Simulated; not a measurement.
# Nb2H4, r2SCAN: a self-consistent calculation at fixed positions

Program: an electronic-structure code (development build), plane waves with its own PAW datasets. The cell is strained, with displaced atoms. It was generated, and needn't be a real material.

## Input

Lengths are in Å, energies in eV and positions fractional. Keys for the starting density, mixing and convergence are left out.

```yaml
crystal:
  lattice:
    - [-2.334325, 4.635901, 2.358458]
    - [2.272719, 0.016287, 2.264277]
    - [2.309484, 2.315769, -0.020478]
  atoms:
    - { symbol: Nb, position: [0.997238, 0.99721, 0.981048] }
    - { symbol: Nb, position: [0.516244, 0.56391, 0.979449] }
    - { symbol: H, position: [0.12228, 0.324833, 0.258695] }
    - { symbol: H, position: [0.625598, 0.886444, 0.239129] }
    - { symbol: H, position: [0.379683, 0.193235, 0.758047] }
    - { symbol: H, position: [0.870641, 0.657889, 0.750408] }
kpoints:
  mp_grid: { grid: [4, 7, 7], shift: [0.0, 0.0, 0.5] }
magnetization:
  spin_polarized: true
scf:
  occupations: { method: fermi_dirac, width: 0.0171 }
hamiltonian:
  pseudopotentials: { kind: paw }
  xc: r2scan
basis:
  ecutwfc: 500
```

## Result

- Free energy: -9192.3035 eV per cell, -1532.0506 eV per atom (its zero depends on the PAW datasets)
- Energy extrapolated to zero smearing: -9192.3024 eV per cell
- Valence electrons: 30
- k-points at the start of the run: 99
- Spin: collinear, with every site's spin moment under 0.01 μB

Electrons near each atom are the smooth valence density's integral over a sphere (radii in Å: Nb 1.40, H 0.66). The spheres may overlap, only waves up to 11 Å⁻¹ are summed, and the values aren't ionic charges.

| Atom | Electrons |
|---|---|
| Nb 1 | 11.43 |
| Nb 2 | 11.45 |
| H 3 | 0.74 |
| H 4 | 0.77 |
| H 5 | 0.73 |
| H 6 | 0.77 |

Long-wave Fourier components of the smooth valence density, as its integral over the cell times exp(-iG·r), in electrons:

| h k l | d, Å | Re | Im |
|---|---|---|---|
| 1 0 0 | 5.393 | 0.03 | 1.31 |
| 1 0 1 | 2.788 | -0.16 | 0.70 |
| 0 1 1 | 2.764 | 0.14 | 2.21 |
| 0 1 0 | 2.742 | 0.56 | 2.31 |
| 2 0 0 | 2.696 | 11.7 | -1.01 |
| 0 0 1 | 2.680 | 11.7 | 1.48 |
| 1 1 1 | 2.649 | 10.4 | -1.16 |
| 1 -1 0 | 2.624 | 11.7 | 1.72 |
| 2 0 1 | 2.313 | 7.31 | 0.39 |
| 1 -1 -1 | 2.306 | 7.36 | 0.00 |
| 1 1 0 | 2.297 | 6.80 | -1.93 |
| 1 0 -1 | 2.139 | 0.04 | 0.62 |
| 2 1 1 | 2.118 | 0.44 | 2.71 |
| 2 -1 0 | 2.102 | 0.16 | -0.84 |

This state isn't known to be the ground state.
